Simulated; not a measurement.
# LaHg2, PBE: a self-consistent calculation at fixed positions

Program: an electronic-structure code (development build), plane waves with its own PAW datasets. The cell is a slab in vacuum. It was generated, and needn't be a real material.

## Input

Lengths are in Å, energies in eV and positions fractional. Keys for the starting density, mixing and convergence are left out.

```yaml
crystal:
  lattice:
    - [6.284208, 0.0, 0.0]
    - [-2.0729, 4.567682, 0.0]
    - [0.0, 0.0, 11.770547]
  atoms:
    - { symbol: La, position: [0.200407, 0.121255, 0.118286] }
    - { symbol: Hg, position: [0.823554, 0.423386, 0.064855] }
    - { symbol: Hg, position: [0.622386, 0.824215, 0.151849] }
kpoints:
  mp_grid: { grid: [3, 4, 1], shift: [0.0, 0.0, 0.0] }
magnetization:
  spin_polarized: false
scf:
  occupations: { method: fermi_dirac }
  lower_state_search: "off"
hamiltonian:
  pseudopotentials: { kind: paw }
  xc: pbe
basis:
  ecutwfc: 420
```

## Result

- Free energy: -33876.0735 eV per cell, -11292.0245 eV per atom (its zero depends on the PAW datasets)
- Energy extrapolated to zero smearing: -33875.9972 eV per cell
- Valence electrons: 51
- k-points at the start of the run: 7
- Spin: not polarised

Electrons near each atom are the smooth valence density's integral over a sphere (radii in Å: La 1.40, Hg 1.40). The spheres may overlap, only waves up to 11 Å⁻¹ are summed, and the values aren't ionic charges.

| Atom | Electrons |
|---|---|
| La 1 | 8.10 |
| Hg 2 | 18.56 |
| Hg 3 | 18.56 |

Long-wave Fourier components of the smooth valence density, as its integral over the cell times exp(-iG·r), in electrons:

| h k l | d, Å | Re | Im |
|---|---|---|---|
| 0 0 1 | 11.771 | 36.4 | -30.3 |
| 0 0 2 | 5.885 | 6.90 | -37.4 |
| 1 0 0 | 5.723 | -2.39 | 20.4 |
| 1 0 1 | 5.146 | 12.5 | 21.0 |
| 1 0 -1 | 5.146 | -9.30 | 10.1 |
| 1 -1 0 | 4.620 | -2.63 | 2.92 |
| 0 1 0 | 4.568 | -2.44 | 2.58 |
| 1 -1 1 | 4.301 | 1.61 | -4.34 |
| 1 -1 -1 | 4.301 | -11.6 | 0.51 |
| 0 1 1 | 4.258 | 0.28 | -4.83 |
| 0 1 -1 | 4.258 | -11.1 | 1.57 |
| 1 0 2 | 4.103 | 22.8 | 8.92 |
| 1 0 -2 | 4.103 | -5.61 | 1.84 |
| 0 0 3 | 3.924 | -13.0 | -23.0 |

This state isn't known to be the ground state.
